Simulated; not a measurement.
# Lu2Ni4, PBEsol: a self-consistent calculation at fixed positions

Program: an electronic-structure code (development build), plane waves with its own PAW datasets. The cell is a known structure type with other elements put in, at an estimated volume. It was generated, and needn't be a real material.

## Input

Lengths are in Å, energies in eV and positions fractional. Keys for the starting density, mixing and convergence are left out.

```yaml
crystal:
  lattice:
    - [0.0, 3.592017, 3.592017]
    - [3.592017, 0.0, 3.592017]
    - [3.592017, 3.592017, 0.0]
  atoms:
    - { symbol: Lu, position: [0.0, 0.0, 0.0] }
    - { symbol: Lu, position: [0.25, 0.25, 0.25] }
    - { symbol: Ni, position: [0.625, 0.625, 0.625] }
    - { symbol: Ni, position: [0.125, 0.625, 0.625] }
    - { symbol: Ni, position: [0.625, 0.625, 0.125] }
    - { symbol: Ni, position: [0.625, 0.125, 0.625] }
kpoints:
  mp_grid: { grid: [4, 4, 4], shift: [0.0, 0.0, 0.0] }
magnetization:
  spin_polarized: false
scf:
  occupations: { method: cold, width: 0.0141 }
  lower_state_search: "off"
hamiltonian:
  pseudopotentials: { kind: paw }
  xc: pbesol
basis:
  ecutwfc: 420
```

## Result

- Free energy: -52445.6585 eV per cell, -8740.9431 eV per atom (its zero depends on the PAW datasets)
- Energy extrapolated to zero smearing: -52445.6587 eV per cell
- Valence electrons: 122
- k-points at the start of the run: 8
- Spin: not polarised

Electrons near each atom are the smooth valence density's integral over a sphere (radii in Å: Lu 1.40, Ni 1.38). The spheres may overlap, only waves up to 11 Å⁻¹ are summed, and the values aren't ionic charges.

| Atom | Electrons |
|---|---|
| Lu 1 | 22.98 |
| Lu 2 | 22.98 |
| Ni 3 | 17.73 |
| Ni 4 | 17.73 |
| Ni 5 | 17.73 |
| Ni 6 | 17.73 |

Long-wave Fourier components of the smooth valence density, as its integral over the cell times exp(-iG·r), in electrons:

| h k l | d, Å | Re | Im |
|---|---|---|---|
| 0 0 1 | 4.148 | -1.78 | 1.78 |
| 0 1 0 | 4.148 | -1.78 | 1.78 |
| 1 0 0 | 4.148 | -1.78 | 1.78 |
| 1 1 1 | 4.148 | -1.78 | -1.78 |
| 0 1 -1 | 2.540 | 30.8 | 0.00 |
| 1 0 -1 | 2.540 | 30.8 | 0.00 |
| 1 1 2 | 2.540 | 30.8 | 0.00 |
| 1 2 1 | 2.540 | 30.8 | 0.00 |
| 1 -1 0 | 2.540 | 30.8 | 0.00 |
| 2 1 1 | 2.540 | 30.8 | 0.00 |
| 0 1 2 | 2.166 | 29.3 | 29.3 |
| 0 2 1 | 2.166 | 29.3 | 29.3 |
| 1 0 2 | 2.166 | 29.3 | 29.3 |
| 2 0 1 | 2.166 | 29.3 | 29.3 |

This state isn't known to be the ground state.
